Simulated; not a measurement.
# La2GeMgO6, PBE: a self-consistent calculation at fixed positions

Program: an electronic-structure code (development build), plane waves with its own PAW datasets. The cell is a slab in vacuum. It was generated, and needn't be a real material.

## Input

Lengths are in Å, energies in eV and positions fractional. Keys for the starting density, mixing and convergence are left out.

```yaml
crystal:
  lattice:
    - [5.355705, 0.0, 0.0]
    - [2.664493, 4.629713, 0.0]
    - [0.0, 0.0, 20.54428834]
  atoms:
    - { symbol: La, position: [0.928005, 0.029689, 0.53573436] }
    - { symbol: Ge, position: [0.665642, 0.619242, 0.48601592] }
    - { symbol: Mg, position: [0.294001, 0.301295, 0.5862597] }
    - { symbol: O, position: [0.930434, 0.488227, 0.53996117] }
    - { symbol: O, position: [0.864789, 0.727312, 0.42998959] }
    - { symbol: O, position: [0.41138, 0.001381, 0.51990898] }
    - { symbol: O, position: [0.434335, 0.579988, 0.52202771] }
    - { symbol: O, position: [0.783015, 0.295597, 0.43922065] }
    - { symbol: O, position: [0.410071, 0.752009, 0.4137403] }
    - { symbol: La, position: [0.273858, 0.300823, 0.42198197] }
kpoints:
  mp_grid: { grid: [4, 4, 1], shift: [0.5, 0.0, 0.0] }
magnetization:
  spin_polarized: false
scf:
  occupations: { method: fermi_dirac, width: 0.0143 }
  lower_state_search: "off"
hamiltonian:
  pseudopotentials: { kind: paw }
  xc: pbe
efield:
  axis: 3
  dipole_correction: true
basis:
  ecutwfc: 420
```

## Result

- Free energy: -22125.0597 eV per cell, -2212.5060 eV per atom (its zero depends on the PAW datasets)
- Energy extrapolated to zero smearing: -22125.0584 eV per cell
- Valence electrons: 82
- k-points at the start of the run: 8
- Spin: not polarised

Electrons near each atom are the smooth valence density's integral over a sphere (radii in Å: La 1.40, Ge 1.40, Mg 1.40, O 0.95). The spheres may overlap, only waves up to 11 Å⁻¹ are summed, and the values aren't ionic charges.

| Atom | Electrons |
|---|---|
| La 1 | 8.24 |
| Ge 2 | 16.78 |
| Mg 3 | 9.39 |
| O 4 | 5.91 |
| O 5 | 5.68 |
| O 6 | 5.75 |
| O 7 | 5.95 |
| O 8 | 5.73 |
| O 9 | 5.54 |
| La 10 | 8.19 |

Long-wave Fourier components of the smooth valence density, as its integral over the cell times exp(-iG·r), in electrons:

| h k l | d, Å | Re | Im |
|---|---|---|---|
| 0 0 1 | 20.544 | -75.9 | -3.63 |
| 0 0 2 | 10.272 | 59.5 | 5.93 |
| 0 0 3 | 6.848 | -37.9 | -5.93 |
| 0 0 4 | 5.136 | 16.9 | 3.51 |
| 1 0 0 | 4.642 | -7.52 | 2.09 |
| 1 1 0 | 4.630 | -9.53 | -12.0 |
| 0 1 0 | 4.630 | -13.5 | 0.26 |
| 1 0 1 | 4.528 | 10.6 | -2.02 |
| 1 0 -1 | 4.528 | 3.51 | -4.88 |
| 1 1 1 | 4.517 | 4.87 | 10.8 |
| 1 1 -1 | 4.517 | 11.5 | 13.8 |
| 0 1 1 | 4.516 | 17.6 | 0.10 |
| 0 1 -1 | 4.516 | 7.61 | -2.45 |
| 1 0 2 | 4.230 | -12.4 | 4.42 |

This state isn't known to be the ground state.
